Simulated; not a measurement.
# NiF2N2, r2SCAN +U: a self-consistent calculation at fixed positions

Program: an electronic-structure code (development build), plane waves with its own PAW datasets. The cell is a known structure type with other elements put in, then strained and with its atoms displaced. It was generated, and needn't be a real material.

## Input

Lengths are in Å, energies in eV and positions fractional. Keys for the starting density, mixing and convergence are left out.

```yaml
crystal:
  lattice:
    - [0.00155, 2.938325, -0.00182]
    - [2.937525, 0.00155, 0.000112]
    - [1.469347, 1.473044, -5.026318]
  atoms:
    - { symbol: Ni, position: [0.009601, 0.976638, 0.006413] }
    - { symbol: F, position: [0.275131, 0.336824, 0.303588] }
    - { symbol: F, position: [0.670315, 0.67577, 0.693877] }
    - { symbol: "N", position: [0.130736, 0.160178, 0.71043] }
    - { symbol: "N", position: [0.894597, 0.879222, 0.307837] }
kpoints:
  mp_grid: { grid: [6, 6, 4], shift: [0.5, 0.5, 0.5] }
magnetization:
  spin_polarized: true
scf:
  occupations: { method: fermi_dirac, width: 0.0158 }
hamiltonian:
  pseudopotentials: { kind: paw }
  xc: r2scan
  hubbard:
    projectors: all-electron-ortho-atomic
    sites: [{ species: Ni, l: d, u_eff: 4.43 }]
basis:
  ecutwfc: 500
```

## Result

- Free energy: -8216.3298 eV per cell, -1643.2660 eV per atom (its zero depends on the PAW datasets)
- Energy extrapolated to zero smearing: -8216.3290 eV per cell
- Valence electrons: 42
- k-points at the start of the run: 72
- Spin: collinear
- Total spin moment of the cell: about 2.5 μB

Electrons near each atom are the smooth valence density's integral over a sphere (radii in Å: Ni 1.38, F 0.96, N 1.02). The spheres may overlap, only waves up to 11 Å⁻¹ are summed, and the values aren't ionic charges. The spin moments are the program's own, from other spheres that don't overlap.

| Atom | Electrons | Spin moment, μB |
|---|---|---|
| Ni 1 | 19.78 | -0.19 |
| F 2 | 6.64 | 0.25 |
| F 3 | 6.62 | 0.29 |
| N 4 | 4.91 | 0.62 |
| N 5 | 4.88 | 0.71 |

Eigenvalues of the Hubbard occupation matrices (spin up; spin down):

- Ni 1 3d: 0.66 0.73 0.80 0.99 1.00; 0.74 0.84 0.85 0.98 0.99

Long-wave Fourier components of the smooth valence density, as its integral over the cell times exp(-iG·r), in electrons:

| h k l | d, Å | Re | Im |
|---|---|---|---|
| 0 0 1 | 5.026 | 9.15 | -0.49 |
| 1 0 1 | 2.821 | 7.70 | -3.08 |
| 0 1 0 | 2.820 | 11.8 | 1.62 |
| 0 1 1 | 2.820 | 9.52 | 0.99 |
| 1 0 0 | 2.819 | 14.2 | -1.70 |
| 0 0 2 | 2.513 | 0.47 | -0.63 |
| 1 0 2 | 2.210 | 14.1 | 0.62 |
| 0 1 -1 | 2.209 | 15.5 | 1.95 |
| 0 1 2 | 2.209 | 15.1 | 1.53 |
| 1 0 -1 | 2.208 | 16.0 | 1.26 |
| 1 1 1 | 2.079 | 22.5 | 0.51 |
| 1 -1 0 | 2.076 | 22.7 | -0.32 |
| 1 1 2 | 1.921 | 8.70 | 0.62 |
| 1 1 0 | 1.920 | 4.88 | 0.30 |

This state isn't known to be the ground state.
